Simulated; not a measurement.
# Pd3Tl3Y3, a composed functional: a self-consistent calculation at fixed positions

Program: an electronic-structure code (development build), plane waves with its own PAW datasets. The cell matches entry 1523613 of the Crystallography Open Database, at 0.996 times its volume per atom.

## Input

Lengths are in Å, energies in eV and positions fractional. Keys for the starting density, mixing and convergence are left out.

```yaml
crystal:
  lattice:
    - [3.868783, 6.700924, 0.0]
    - [-3.868783, 6.700924, 0.0]
    - [0.0, 0.0, 3.745949]
  atoms:
    - { symbol: Pd, position: [0.0, 0.0, 0.5] }
    - { symbol: Tl, position: [0.245, 0.755, 0.0] }
    - { symbol: Tl, position: [0.755, 0.0, 0.0] }
    - { symbol: Tl, position: [0.0, 0.245, 0.0] }
    - { symbol: Pd, position: [0.3333, 0.3334, 0.0] }
    - { symbol: Pd, position: [0.6667, 0.6666, 0.0] }
    - { symbol: "Y", position: [0.585, 0.415, 0.5] }
    - { symbol: "Y", position: [0.415, 0.0, 0.5] }
    - { symbol: "Y", position: [0.0, 0.585, 0.5] }
kpoints:
  mp_grid: { grid: [3, 3, 5], shift: [0.0, 0.0, 0.0] }
magnetization:
  spin_polarized: false
scf:
  occupations: { method: cold, width: 0.0424 }
  lower_state_search: "off"
hamiltonian:
  pseudopotentials: { kind: paw }
  xc:
    exchange: { pbe: { weight: 1.0, kappa: 1.134, mu: 0.1706 } }
    correlation: pbe
basis:
  ecutwfc: 420
```

## Result

- Free energy: -66383.5035 eV per cell, -7375.9448 eV per atom (its zero depends on the PAW datasets)
- Energy extrapolated to zero smearing: -66383.5011 eV per cell
- Valence electrons: 126
- k-points at the start of the run: 12
- Spin: not polarised

Electrons near each atom are the smooth valence density's integral over a sphere (radii in Å: Pd 1.40, Tl 1.40, Y 1.40). The spheres may overlap, only waves up to 11 Å⁻¹ are summed, and the values aren't ionic charges.

| Atom | Electrons |
|---|---|
| Pd 1 | 17.57 |
| Tl 2 | 11.49 |
| Tl 3 | 11.49 |
| Tl 4 | 11.49 |
| Pd 5 | 17.33 |
| Pd 6 | 17.33 |
| Y 7 | 8.85 |
| Y 8 | 8.85 |
| Y 9 | 8.85 |

Long-wave Fourier components of the smooth valence density, as its integral over the cell times exp(-iG·r), in electrons:

| h k l | d, Å | Re | Im |
|---|---|---|---|
| 0 1 0 | 6.701 | 5.35 | 0.00 |
| 1 0 0 | 6.701 | 5.37 | 0.00 |
| 1 1 0 | 6.701 | 5.37 | 0.00 |
| 1 -1 0 | 3.869 | 24.8 | 4.17 |
| 1 2 0 | 3.869 | 24.8 | 4.17 |
| 2 1 0 | 3.869 | 24.8 | -4.17 |
| 0 0 1 | 3.746 | 19.5 | 0.00 |
| 0 2 0 | 3.350 | 3.83 | 0.00 |
| 2 0 0 | 3.350 | 3.81 | 0.00 |
| 2 2 0 | 3.350 | 3.81 | 0.00 |
| 0 1 1 | 3.270 | -12.8 | 0.00 |
| 0 1 -1 | 3.270 | -12.8 | 0.00 |
| 1 0 1 | 3.270 | -12.8 | 0.00 |
| 1 0 -1 | 3.270 | -12.8 | 0.00 |

This state isn't known to be the ground state.
